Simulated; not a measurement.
# MgCl2I2H4, a composed functional: a self-consistent calculation at fixed positions

Program: an electronic-structure code (development build), plane waves with its own PAW datasets. The cell is a known structure type with other elements put in, at an estimated volume. It was generated, and needn't be a real material.

## Input

Lengths are in Å, energies in eV and positions fractional. Keys for the starting density, mixing and convergence are left out.

```yaml
crystal:
  lattice:
    - [4.41439, 5.108003, 0.0]
    - [4.41439, -5.108003, 0.0]
    - [0.679012, 0.0, -4.306578]
  atoms:
    - { symbol: Mg, position: [0.0, 0.0, 0.0] }
    - { symbol: Cl, position: [0.2441, 0.2441, 0.4297] }
    - { symbol: Cl, position: [0.7559, 0.7559, 0.5703] }
    - { symbol: I, position: [0.2363, 0.7637, 0.0] }
    - { symbol: I, position: [0.7637, 0.2363, 0.0] }
    - { symbol: H, position: [0.390414, 0.770499, 0.852232] }
    - { symbol: H, position: [0.229501, 0.609586, 0.147768] }
    - { symbol: H, position: [0.609586, 0.229501, 0.147768] }
    - { symbol: H, position: [0.770499, 0.390414, 0.852232] }
kpoints:
  mp_grid: { grid: [3, 3, 4], shift: [0.5, 0.5, 0.5] }
magnetization:
  spin_polarized: false
scf:
  occupations: { method: fermi_dirac }
  lower_state_search: "off"
hamiltonian:
  pseudopotentials: { kind: paw }
  xc: { exchange: r2scan, correlation: pbesol }
basis:
  ecutwfc: 500
```

## Result

- Free energy: -19215.6544 eV per cell, -2135.0727 eV per atom (its zero depends on the PAW datasets)
- Energy extrapolated to zero smearing: -19215.5796 eV per cell
- Valence electrons: 62
- k-points at the start of the run: 12
- Spin: not polarised

Electrons near each atom are the smooth valence density's integral over a sphere (radii in Å: Mg 1.40, Cl 1.28, I 1.40, H 0.66). The spheres may overlap, only waves up to 11 Å⁻¹ are summed, and the values aren't ionic charges.

| Atom | Electrons |
|---|---|
| Mg 1 | 9.02 |
| Cl 2 | 6.19 |
| Cl 3 | 6.19 |
| I 4 | 16.23 |
| I 5 | 16.23 |
| H 6 | 1.29 |
| H 7 | 1.29 |
| H 8 | 1.29 |
| H 9 | 1.29 |

Long-wave Fourier components of the smooth valence density, as its integral over the cell times exp(-iG·r), in electrons:

| h k l | d, Å | Re | Im |
|---|---|---|---|
| 0 1 0 | 6.633 | 10.9 | 0.00 |
| 1 0 0 | 6.633 | 10.9 | 0.00 |
| 1 -1 0 | 5.108 | -9.49 | 0.00 |
| 1 1 0 | 4.361 | 24.9 | 0.00 |
| 0 0 1 | 4.307 | 26.0 | 0.00 |
| 0 1 1 | 3.825 | 4.53 | 0.00 |
| 1 0 1 | 3.825 | 4.53 | 0.00 |
| 0 1 -1 | 3.431 | 12.5 | 0.00 |
| 1 0 -1 | 3.431 | 12.5 | 0.00 |
| 1 1 1 | 3.335 | 39.2 | 0.00 |
| 0 2 0 | 3.316 | -23.4 | 0.00 |
| 2 0 0 | 3.316 | -23.4 | 0.00 |
| 1 -1 1 | 3.292 | -22.6 | 0.00 |
| 1 -1 -1 | 3.292 | -22.6 | 0.00 |

This state isn't known to be the ground state.
